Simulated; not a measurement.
# K2OsPb6, a composed functional: a self-consistent calculation at fixed positions

Program: an electronic-structure code (development build), plane waves with its own PAW datasets. The cell is a known structure type with other elements put in, then strained and with its atoms displaced. It was generated, and needn't be a real material.

## Input

Lengths are in Å, energies in eV and positions fractional. Keys for the starting density, mixing and convergence are left out.

```yaml
crystal:
  lattice:
    - [0.005905, 5.095986, 5.084411]
    - [5.086373, 0.005749, 5.084567]
    - [5.092305, 5.102074, -0.000183]
  atoms:
    - { symbol: K, position: [0.287526, 0.21427, 0.27163] }
    - { symbol: K, position: [0.773277, 0.759851, 0.735659] }
    - { symbol: Os, position: [0.9962, 0.990809, 0.991471] }
    - { symbol: Pb, position: [0.737094, 0.250628, 0.275554] }
    - { symbol: Pb, position: [0.239017, 0.742053, 0.287851] }
    - { symbol: Pb, position: [0.233085, 0.749467, 0.758379] }
    - { symbol: Pb, position: [0.778014, 0.253939, 0.74215] }
    - { symbol: Pb, position: [0.234566, 0.230609, 0.743575] }
    - { symbol: Pb, position: [0.750121, 0.759435, 0.235847] }
kpoints:
  mp_grid: { grid: [3, 3, 3], shift: [0.0, 0.0, 0.0] }
magnetization:
  spin_polarized: false
scf:
  occupations: { method: fermi_dirac, width: 0.0613 }
  lower_state_search: "off"
hamiltonian:
  pseudopotentials: { kind: paw }
  xc: { exchange: { b88: 0.64, slater: 0.36 }, correlation: pbe }
basis:
  ecutwfc: 420
```

## Result

- Free energy: -85053.6667 eV per cell, -9450.4074 eV per atom (its zero depends on the PAW datasets)
- Energy extrapolated to zero smearing: -85053.6119 eV per cell
- Valence electrons: 118
- k-points at the start of the run: 14
- Spin: not polarised

Electrons near each atom are the smooth valence density's integral over a sphere (radii in Å: K 1.40, Os 1.40, Pb 1.40). The spheres may overlap, only waves up to 11 Å⁻¹ are summed, and the values aren't ionic charges.

| Atom | Electrons |
|---|---|
| K 1 | 7.90 |
| K 2 | 7.89 |
| Os 3 | 15.56 |
| Pb 4 | 12.02 |
| Pb 5 | 12.02 |
| Pb 6 | 12.19 |
| Pb 7 | 12.21 |
| Pb 8 | 12.19 |
| Pb 9 | 12.18 |

Long-wave Fourier components of the smooth valence density, as its integral over the cell times exp(-iG·r), in electrons:

| h k l | d, Å | Re | Im |
|---|---|---|---|
| 0 0 1 | 5.881 | 7.95 | 1.24 |
| 1 1 1 | 5.881 | 15.1 | 2.15 |
| 0 1 0 | 5.872 | 16.9 | 1.02 |
| 1 0 0 | 5.872 | 17.3 | 0.38 |
| 1 0 1 | 5.096 | 21.6 | 9.35 |
| 0 1 1 | 5.086 | 20.8 | 3.27 |
| 1 1 0 | 5.085 | 21.0 | 2.05 |
| 1 1 2 | 3.604 | 4.77 | 10.0 |
| 0 1 -1 | 3.599 | 4.72 | 1.83 |
| 2 1 1 | 3.599 | 4.91 | -0.57 |
| 1 0 -1 | 3.596 | 4.35 | -4.78 |
| 1 2 1 | 3.596 | 4.98 | -3.45 |
| 1 -1 0 | 3.596 | 4.30 | -3.61 |
| 1 0 2 | 3.074 | 12.7 | 0.33 |

This state isn't known to be the ground state.
